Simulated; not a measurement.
# Zn2Mg2Ba, r2SCAN: a self-consistent calculation at fixed positions

Program: an electronic-structure code (development build), plane waves with its own PAW datasets. The cell is a known structure type with other elements put in, at an estimated volume. It was generated, and needn't be a real material.

## Input

Lengths are in Å, energies in eV and positions fractional. Keys for the starting density, mixing and convergence are left out.

```yaml
crystal:
  lattice:
    - [2.208622, 3.825442, 0.0]
    - [-2.208622, 3.825442, 0.0]
    - [0.0, 0.0, 7.471141]
  atoms:
    - { symbol: Zn, position: [0.3333, 0.3334, 0.2641] }
    - { symbol: Zn, position: [0.6667, 0.6666, 0.7359] }
    - { symbol: Mg, position: [0.3333, 0.3334, 0.6274] }
    - { symbol: Mg, position: [0.6667, 0.6666, 0.3726] }
    - { symbol: Ba, position: [0.0, 0.0, 0.0] }
kpoints:
  mp_grid: { grid: [5, 5, 3], shift: [0.0, 0.0, 0.5] }
magnetization:
  spin_polarized: false
scf:
  occupations: { method: fermi_dirac }
  lower_state_search: "off"
hamiltonian:
  pseudopotentials: { kind: paw }
  xc: r2scan
basis:
  ecutwfc: 500
```

## Result

- Free energy: -16468.1001 eV per cell, -3293.6200 eV per atom (its zero depends on the PAW datasets)
- Energy extrapolated to zero smearing: -16468.0493 eV per cell
- Valence electrons: 54
- k-points at the start of the run: 24
- Spin: not polarised

Electrons near each atom are the smooth valence density's integral over a sphere (radii in Å: Zn 1.40, Mg 1.40, Ba 1.40). The spheres may overlap, only waves up to 11 Å⁻¹ are summed, and the values aren't ionic charges.

| Atom | Electrons |
|---|---|
| Zn 1 | 11.32 |
| Zn 2 | 11.32 |
| Mg 3 | 8.99 |
| Mg 4 | 8.99 |
| Ba 5 | 7.44 |

Long-wave Fourier components of the smooth valence density, as its integral over the cell times exp(-iG·r), in electrons:

| h k l | d, Å | Re | Im |
|---|---|---|---|
| 0 0 1 | 7.471 | -6.76 | 0.00 |
| 0 1 0 | 3.825 | -12.4 | 0.00 |
| 1 0 0 | 3.825 | -12.4 | 0.00 |
| 1 1 0 | 3.825 | -12.4 | 0.00 |
| 0 0 2 | 3.736 | -14.2 | 0.00 |
| 0 1 1 | 3.405 | 3.88 | 0.00 |
| 0 1 -1 | 3.405 | 16.4 | 0.00 |
| 1 0 1 | 3.405 | 3.88 | 0.00 |
| 1 0 -1 | 3.405 | 16.4 | 0.00 |
| 1 1 1 | 3.405 | 16.4 | 0.00 |
| 1 1 -1 | 3.405 | 3.88 | 0.00 |
| 0 1 2 | 2.673 | 1.51 | 0.00 |
| 0 1 -2 | 2.673 | 19.9 | 0.00 |
| 1 0 2 | 2.673 | 1.50 | 0.00 |

This state isn't known to be the ground state.
